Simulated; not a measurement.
# Li8Cl7O, r2SCAN: a self-consistent calculation at fixed positions

Program: an electronic-structure code (development build), plane waves with its own PAW datasets. The cell is a crystal's, with a point defect. It was generated, and needn't be a real material.

## Input

Lengths are in Å, energies in eV and positions fractional. Keys for the starting density, mixing and convergence are left out.

```yaml
crystal:
  lattice:
    - [0.0, 5.10389067, 5.10389067]
    - [5.10389067, 0.0, 5.10389067]
    - [5.10389067, 5.10389067, 0.0]
  atoms:
    - { symbol: Li, position: [0.0, 0.0, 0.0] }
    - { symbol: Li, position: [0.004519111, 0.004519111, 0.495480889] }
    - { symbol: Li, position: [0.004519111, 0.495480889, 0.004519111] }
    - { symbol: Li, position: [0.004519111, 0.495480889, 0.495480889] }
    - { symbol: Li, position: [0.495480889, 0.004519111, 0.004519111] }
    - { symbol: Li, position: [0.495480889, 0.004519111, 0.495480889] }
    - { symbol: Li, position: [0.495480889, 0.495480889, 0.004519111] }
    - { symbol: Li, position: [0.5, 0.5, 0.5] }
    - { symbol: Cl, position: [0.25, 0.25, 0.25] }
    - { symbol: Cl, position: [0.25, 0.25, 0.75] }
    - { symbol: Cl, position: [0.25, 0.75, 0.25] }
    - { symbol: Cl, position: [0.25, 0.75, 0.75] }
    - { symbol: Cl, position: [0.75, 0.25, 0.25] }
    - { symbol: Cl, position: [0.75, 0.25, 0.75] }
    - { symbol: Cl, position: [0.75, 0.75, 0.25] }
    - { symbol: O, position: [0.75, 0.75, 0.75], spin: 1.0 }
kpoints:
  mp_grid: { grid: [3, 3, 3], shift: [0.0, 0.0, 0.0] }
magnetization:
  spin_polarized: true
scf:
  occupations: { method: fermi_dirac, width: 0.0555 }
hamiltonian:
  pseudopotentials: { kind: paw }
  xc: r2scan
basis:
  ecutwfc: 500
```

## Result

- Free energy: -9821.7898 eV per cell, -613.8619 eV per atom (its zero depends on the PAW datasets)
- Energy extrapolated to zero smearing: -9821.7898 eV per cell
- Valence electrons: 79
- k-points at the start of the run: 14 (the crystal's symmetry wasn't imposed)
- Spin: collinear
- Total spin moment of the cell: about 1.0 μB

Electrons near each atom are the smooth valence density's integral over a sphere (radii in Å: Li 1.40, Cl 1.28, O 0.95). The spheres may overlap, only waves up to 11 Å⁻¹ are summed, and the values aren't ionic charges. The spin moments are the program's own, from other spheres that don't overlap.

| Atom | Electrons | Spin moment, μB |
|---|---|---|
| Li 1 | 2.66 | 0.00 |
| Li 2 | 2.61 | 0.00 |
| Li 3 | 2.61 | 0.00 |
| Li 4 | 2.60 | 0.01 |
| Li 5 | 2.60 | 0.01 |
| Li 6 | 2.61 | 0.00 |
| Li 7 | 2.61 | 0.00 |
| Li 8 | 2.66 | 0.00 |
| Cl 9 | 6.31 | 0.00 |
| Cl 10 | 6.29 | 0.01 |
| Cl 11 | 6.29 | 0.01 |
| Cl 12 | 6.29 | 0.00 |
| Cl 13 | 6.29 | 0.00 |
| Cl 14 | 6.29 | 0.01 |
| Cl 15 | 6.29 | 0.01 |
| O 16 | 5.34 | 0.91 |

Long-wave Fourier components of the smooth valence density, as its integral over the cell times exp(-iG·r), in electrons:

| h k l | d, Å | Re | Im |
|---|---|---|---|
| 0 0 1 | 5.894 | 0.00 | -0.64 |
| 0 1 0 | 5.894 | 0.00 | -0.64 |
| 1 0 0 | 5.894 | 0.00 | -0.64 |
| 1 1 1 | 5.894 | 0.00 | 0.64 |
| 0 1 1 | 5.104 | -0.05 | 0.00 |
| 1 0 1 | 5.104 | 0.13 | 0.00 |
| 1 1 0 | 5.104 | 0.13 | 0.00 |
| 0 1 -1 | 3.609 | 0.46 | 0.00 |
| 1 0 -1 | 3.609 | 0.60 | 0.00 |
| 1 1 2 | 3.609 | 0.60 | 0.00 |
| 1 2 1 | 3.609 | 0.60 | 0.00 |
| 1 -1 0 | 3.609 | 0.60 | 0.00 |
| 2 1 1 | 3.609 | 0.46 | 0.00 |
| 0 1 2 | 3.078 | 0.00 | -1.14 |

This state isn't known to be the ground state.
